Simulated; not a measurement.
# Ga4H4Sr2, r2SCAN: a self-consistent calculation at fixed positions

Program: an electronic-structure code (development build), plane waves with its own PAW datasets. The cell is strained, with displaced atoms. It was generated, and needn't be a real material.

## Input

Lengths are in Å, energies in eV and positions fractional. Keys for the starting density, mixing and convergence are left out.

```yaml
crystal:
  lattice:
    - [6.458166, 3.873974, -0.001768]
    - [-2.026893, 3.656033, -0.017585]
    - [0.008459, -0.016835, 4.529095]
  atoms:
    - { symbol: Ga, position: [0.171628, 0.52445, 0.454614] }
    - { symbol: Ga, position: [0.662044, 0.98196, 0.424114] }
    - { symbol: Ga, position: [0.337202, 0.968126, 0.519426] }
    - { symbol: Ga, position: [0.790819, 0.500424, 0.519019] }
    - { symbol: H, position: [0.175358, 0.513505, 0.085429] }
    - { symbol: H, position: [0.654899, 0.007831, 0.057724] }
    - { symbol: H, position: [0.33623, 0.002304, 0.896245] }
    - { symbol: H, position: [0.801883, 0.534673, 0.89393] }
    - { symbol: Sr, position: [0.991524, 0.012398, 0.025777] }
    - { symbol: Sr, position: [0.512153, 0.507477, 0.997956] }
kpoints:
  mp_grid: { grid: [3, 4, 4], shift: [0.0, 0.0, 0.5] }
magnetization:
  spin_polarized: false
scf:
  occupations: { method: fermi_dirac, width: 0.0138 }
  lower_state_search: "off"
hamiltonian:
  pseudopotentials: { kind: paw }
  xc: r2scan
basis:
  ecutwfc: 500
```

## Result

- Free energy: -22338.8050 eV per cell, -2233.8805 eV per atom (its zero depends on the PAW datasets)
- Energy extrapolated to zero smearing: -22338.8049 eV per cell
- Valence electrons: 76
- k-points at the start of the run: 24
- Spin: not polarised

Electrons near each atom are the smooth valence density's integral over a sphere (radii in Å: Ga 1.40, H 0.66, Sr 1.40). The spheres may overlap, only waves up to 11 Å⁻¹ are summed, and the values aren't ionic charges.

| Atom | Electrons |
|---|---|
| Ga 1 | 12.32 |
| Ga 2 | 12.56 |
| Ga 3 | 12.40 |
| Ga 4 | 12.40 |
| H 5 | 0.70 |
| H 6 | 0.71 |
| H 7 | 0.68 |
| H 8 | 0.70 |
| Sr 9 | 8.06 |
| Sr 10 | 8.16 |

Long-wave Fourier components of the smooth valence density, as the integral over the cell of the density times exp(-iG·r), in electrons:

| h k l | d, Å | Re | Im |
|---|---|---|---|
| 1 0 0 | 7.527 | -4.17 | 2.10 |
| 0 0 1 | 4.529 | -25.6 | -6.18 |
| 0 1 0 | 4.178 | -0.17 | 4.95 |
| 1 0 -1 | 3.881 | 1.27 | 0.99 |
| 1 0 1 | 3.880 | 3.74 | 0.19 |
| 2 0 0 | 3.763 | -14.0 | -4.01 |
| 1 1 0 | 3.707 | -5.81 | -2.60 |
| 1 -1 0 | 3.601 | -9.81 | 0.42 |
| 0 1 -1 | 3.084 | 0.24 | -1.78 |
| 0 1 1 | 3.058 | 1.29 | -6.47 |
| 2 0 -1 | 2.895 | 35.8 | 0.61 |
| 2 0 1 | 2.894 | 19.1 | 2.43 |
| 1 1 -1 | 2.879 | 11.6 | 0.21 |
| 1 1 1 | 2.858 | 29.3 | 4.00 |

This state isn't known to be the ground state.
